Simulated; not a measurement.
# F8Cu2K4, r2SCAN: a self-consistent calculation at fixed positions

Program: an electronic-structure code (development build), plane waves with its own PAW datasets. The cell is strained, with displaced atoms. It was generated, and needn't be a real material.

## Input

Lengths are in Å, energies in eV and positions fractional. Keys for the starting density, mixing and convergence are left out.

```yaml
crystal:
  lattice:
    - [-5.974503, -0.066242, -0.038952]
    - [-0.066242, -5.870158, -0.01943]
    - [3.029256, 0.054073, 6.640774]
  atoms:
    - { symbol: F, position: [0.781775, 0.762903, 0.014739] }
    - { symbol: F, position: [0.22492, 0.256918, 0.987972] }
    - { symbol: F, position: [0.284571, 0.728745, 0.009781] }
    - { symbol: F, position: [0.718481, 0.293511, 0.990571] }
    - { symbol: Cu, position: [0.015411, 0.013557, 0.998386] }
    - { symbol: Cu, position: [0.481459, 0.495762, 0.998833] }
    - { symbol: F, position: [0.165151, 0.987989, 0.311291] }
    - { symbol: F, position: [0.310156, 0.506786, 0.683913] }
    - { symbol: F, position: [0.865318, 0.992173, 0.738152] }
    - { symbol: F, position: [0.685439, 0.473927, 0.318158] }
    - { symbol: K, position: [0.369701, 0.005664, 0.710819] }
    - { symbol: K, position: [0.11365, 0.485181, 0.261035] }
    - { symbol: K, position: [0.64451, 0.997443, 0.276237] }
    - { symbol: K, position: [0.866285, 0.519495, 0.707383] }
kpoints:
  mp_grid: { grid: [4, 3, 3], shift: [0.0, 0.0, 0.5] }
magnetization:
  spin_polarized: false
scf:
  occupations: { method: fermi_dirac, width: 0.0459 }
  lower_state_search: "off"
hamiltonian:
  pseudopotentials: { kind: paw }
  xc: r2scan
basis:
  ecutwfc: 500
```

## Result

- Free energy: -25921.1611 eV per cell, -1851.5115 eV per atom (its zero depends on the PAW datasets)
- Energy extrapolated to zero smearing: -25921.1308 eV per cell
- Valence electrons: 130
- k-points at the start of the run: 19
- Spin: not polarised

Electrons near each atom are the smooth valence density's integral over a sphere (radii in Å: F 0.96, Cu 1.40, K 1.40). The spheres may overlap, only waves up to 11 Å⁻¹ are summed, and the values aren't ionic charges.

| Atom | Electrons |
|---|---|
| F 1 | 6.70 |
| F 2 | 6.74 |
| F 3 | 6.75 |
| F 4 | 6.74 |
| Cu 5 | 19.05 |
| Cu 6 | 19.02 |
| F 7 | 6.69 |
| F 8 | 6.70 |
| F 9 | 6.78 |
| F 10 | 6.70 |
| K 11 | 7.80 |
| K 12 | 7.84 |
| K 13 | 7.79 |
| K 14 | 7.82 |

Long-wave Fourier components of the smooth valence density, as its integral over the cell times exp(-iG·r), in electrons:

| h k l | d, Å | Re | Im |
|---|---|---|---|
| 0 0 1 | 6.621 | 48.0 | 0.27 |
| 0 1 0 | 5.869 | -2.50 | -1.63 |
| 1 0 -1 | 5.471 | -1.73 | -2.78 |
| 1 0 0 | 5.419 | 3.29 | -3.41 |
| 0 1 -1 | 4.406 | -0.19 | -2.02 |
| 0 1 1 | 4.378 | -0.76 | -1.25 |
| 1 1 -1 | 4.049 | 33.8 | 1.71 |
| 1 1 0 | 4.017 | 27.0 | -0.44 |
| 1 -1 -1 | 3.957 | 34.2 | 1.26 |
| 1 -1 0 | 3.947 | 27.6 | -0.61 |
| 1 0 -2 | 3.572 | 0.04 | -5.17 |
| 1 0 1 | 3.528 | 2.21 | -1.94 |
| 0 0 2 | 3.310 | 14.9 | 0.78 |
| 1 1 -2 | 3.076 | 27.0 | -7.64 |

This state isn't known to be the ground state.
